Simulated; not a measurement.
# Au2CdDy, PBE: a self-consistent calculation at fixed positions

Program: an electronic-structure code (development build), plane waves with its own PAW datasets. The cell is a known structure type with other elements put in, then strained and with its atoms displaced. It was generated, and needn't be a real material.

## Input

Lengths are in Å, energies in eV and positions fractional. Keys for the starting density, mixing and convergence are left out.

```yaml
crystal:
  lattice:
    - [0.031574, 3.651808, 3.539678]
    - [3.426171, 0.106043, 3.465208]
    - [3.481892, 3.63306, 0.050322]
  atoms:
    - { symbol: Au, position: [0.223943, 0.289537, 0.231581] }
    - { symbol: Au, position: [0.714487, 0.746316, 0.766374] }
    - { symbol: Cd, position: [0.00805, 0.973214, 0.006534] }
    - { symbol: Dy, position: [0.516896, 0.531908, 0.43977] }
kpoints:
  mp_grid: { grid: [5, 5, 5], shift: [0.5, 0.5, 0.0] }
magnetization:
  spin_polarized: false
scf:
  occupations: { method: fermi_dirac }
  lower_state_search: "off"
hamiltonian:
  pseudopotentials: { kind: paw }
  xc: pbe
basis:
  ecutwfc: 420
```

## Result

- Free energy: -45157.1373 eV per cell, -11289.2843 eV per atom (its zero depends on the PAW datasets)
- Energy extrapolated to zero smearing: -45156.7327 eV per cell
- Valence electrons: 78
- k-points at the start of the run: 63
- Spin: not polarised

Electrons near each atom are the smooth valence density's integral over a sphere (radii in Å: Au 1.40, Cd 1.40, Dy 1.40). The spheres may overlap, only waves up to 11 Å⁻¹ are summed, and the values aren't ionic charges.

| Atom | Electrons |
|---|---|
| Au 1 | 17.88 |
| Au 2 | 17.87 |
| Cd 3 | 18.77 |
| Dy 4 | 17.95 |

Long-wave Fourier components of the smooth valence density, as its integral over the cell times exp(-iG·r), in electrons:

| h k l | d, Å | Re | Im |
|---|---|---|---|
| 1 1 1 | 4.111 | 2.33 | 0.28 |
| 1 0 0 | 4.064 | -0.05 | 0.65 |
| 0 0 1 | 4.037 | 4.95 | -6.22 |
| 0 1 0 | 3.951 | -3.01 | 6.03 |
| 1 0 1 | 3.587 | 2.25 | -2.88 |
| 1 1 0 | 3.476 | 1.97 | -4.61 |
| 0 1 1 | 3.437 | 2.14 | 7.11 |
| 2 1 1 | 2.542 | 41.8 | 5.39 |
| 1 1 2 | 2.513 | 41.0 | 7.02 |
| 1 0 -1 | 2.453 | 39.4 | -1.62 |
| 0 1 -1 | 2.453 | 38.4 | -5.69 |
| 1 -1 0 | 2.451 | 39.8 | 4.21 |
| 1 2 1 | 2.435 | 40.1 | 0.91 |
| 2 1 2 | 2.183 | 1.56 | -3.29 |

This state isn't known to be the ground state.
